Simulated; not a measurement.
# CH4, PBE: a self-consistent calculation at fixed positions

Program: an electronic-structure code (development build), plane waves with its own PAW datasets. The system is an isolated atom, molecule or cluster in a periodic box.

## Input

Lengths are in Å, energies in eV and positions fractional. Keys for the starting density, mixing and convergence are left out.

```yaml
crystal:
  lattice:
    - [12.489647, 0.0, 0.0]
    - [0.0, 12.431787, 0.0]
    - [0.0, 0.0, 12.528659]
  atoms:
    - { symbol: C, position: [0.506362882, 0.518410697, 0.487011374] }
    - { symbol: H, position: [0.530477488, 0.536588418, 0.568068186] }
    - { symbol: H, position: [0.56671904, 0.54448911, 0.431931814] }
    - { symbol: H, position: [0.495889222, 0.43529753, 0.480277239] }
    - { symbol: H, position: [0.43328096, 0.56470247, 0.472118043] }
kpoints:
  mp_grid: { grid: [1, 1, 1], shift: [0.0, 0.0, 0.0] }
magnetization:
  spin_polarized: false
scf:
  occupations: { method: methfessel_paxton, width: 0.0385 }
  lower_state_search: "off"
hamiltonian:
  pseudopotentials: { kind: paw }
  xc: pbe
basis:
  ecutwfc: 420
```

## Result

- Free energy: -315.6384 eV per cell, -63.1277 eV per atom (its zero depends on the PAW datasets)
- Energy extrapolated to zero smearing: -315.6384 eV per cell
- Valence electrons: 8
- k-points at the start of the run: 1
- Spin: not polarised

Electrons near each atom are the smooth valence density's integral over a sphere (radii in Å: C 1.06, H 0.66). The spheres may overlap, only waves up to 11 Å⁻¹ are summed, and the values aren't ionic charges.

| Atom | Electrons |
|---|---|
| C 1 | 4.67 |
| H 2 | 0.88 |
| H 3 | 0.89 |
| H 4 | 0.93 |
| H 5 | 0.86 |

Long-wave Fourier components of the smooth valence density, as its integral over the cell times exp(-iG·r), in electrons:

| h k l | d, Å | Re | Im |
|---|---|---|---|
| 0 0 1 | 12.529 | -7.58 | -0.61 |
| 1 0 0 | 12.490 | -7.59 | 0.31 |
| 0 1 0 | 12.432 | -7.54 | 0.94 |
| 1 0 1 | 8.845 | 7.22 | 0.29 |
| 1 0 -1 | 8.845 | 7.17 | -0.82 |
| 0 1 1 | 8.825 | 7.21 | -0.31 |
| 0 1 -1 | 8.825 | 7.07 | -1.43 |
| 1 1 0 | 8.811 | 7.13 | -1.17 |
| 1 -1 0 | 8.811 | 7.18 | 0.54 |
| 1 1 1 | 7.207 | -6.85 | 0.55 |
| 1 1 -1 | 7.207 | -6.68 | 1.57 |
| 1 -1 1 | 7.207 | -6.76 | -1.04 |
| 1 -1 -1 | 7.207 | -6.83 | -0.01 |
| 0 0 2 | 6.264 | 6.43 | 1.10 |

This state isn't known to be the ground state.
